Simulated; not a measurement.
# Cd2Pr2, PBE +U: a self-consistent calculation at fixed positions

Program: an electronic-structure code (development build), plane waves with its own PAW datasets. The cell matches entry 9008812 of the Crystallography Open Database, at 0.964 times its volume per atom.

## Input

Lengths are in Å, energies in eV and positions fractional. Keys for the starting density, mixing and convergence are left out.

```yaml
crystal:
  lattice:
    - [3.77319979, 0.0, 0.0]
    - [0.0, 3.77319979, 0.0]
    - [0.0, 0.0, 7.54639958]
  atoms:
    - { symbol: Cd, position: [0.0, 0.0, 0.0] }
    - { symbol: Cd, position: [0.0, 0.0, 0.5] }
    - { symbol: Pr, position: [0.5, 0.5, 0.25], spin: 2.0 }
    - { symbol: Pr, position: [0.5, 0.5, 0.75], spin: 2.0 }
kpoints:
  mp_grid: { grid: [5, 5, 3], shift: [0.0, 0.0, 0.5] }
magnetization:
  spin_polarized: true
scf:
  occupations: { method: fermi_dirac, width: 0.0155 }
hamiltonian:
  pseudopotentials: { kind: paw }
  xc: pbe
  hubbard:
    projectors: all-electron-ortho-atomic
    sites: [{ species: Pr, l: f, u_eff: 3.2 }]
basis:
  ecutwfc: 420
```

## Result

- Free energy: -30378.0361 eV per cell, -7594.5090 eV per atom (its zero depends on the PAW datasets)
- Energy extrapolated to zero smearing: -30378.0345 eV per cell
- Valence electrons: 66
- k-points at the start of the run: 38 (the crystal's symmetry wasn't imposed)
- Spin: collinear
- Total spin moment of the cell: about 5.2 μB

Electrons near each atom are the smooth valence density's integral over a sphere (radii in Å: Cd 1.40, Pr 1.40). The spheres may overlap, only waves up to 11 Å⁻¹ are summed, and the values aren't ionic charges. The spin moments are the program's own, from other spheres that don't overlap.

| Atom | Electrons | Spin moment, μB |
|---|---|---|
| Cd 1 | 18.85 | 0.04 |
| Cd 2 | 18.85 | 0.04 |
| Pr 3 | 10.42 | 2.25 |
| Pr 4 | 10.42 | 2.25 |

Long-wave Fourier components of the smooth valence density, as its integral over the cell times exp(-iG·r), in electrons:

| h k l | d, Å | Re | Im |
|---|---|---|---|
| 0 0 2 | 3.773 | 16.1 | 0.00 |
| 0 1 0 | 3.773 | 16.1 | 0.00 |
| 1 0 0 | 3.773 | 16.1 | 0.00 |
| 0 1 2 | 2.668 | 33.9 | 0.00 |
| 0 1 -2 | 2.668 | 33.9 | 0.00 |
| 1 0 2 | 2.668 | 33.9 | 0.00 |
| 1 0 -2 | 2.668 | 33.9 | 0.00 |
| 1 1 0 | 2.668 | 33.9 | 0.00 |
| 1 -1 0 | 2.668 | 33.9 | 0.00 |
| 1 1 2 | 2.179 | 14.0 | 0.00 |
| 1 1 -2 | 2.179 | 14.0 | 0.00 |
| 1 -1 2 | 2.179 | 14.0 | 0.00 |
| 1 -1 -2 | 2.179 | 14.0 | 0.00 |
| 0 0 4 | 1.887 | 21.2 | 0.00 |

This state isn't known to be the ground state. An open f shell has many self-consistent states, and a run often ends in a higher one.
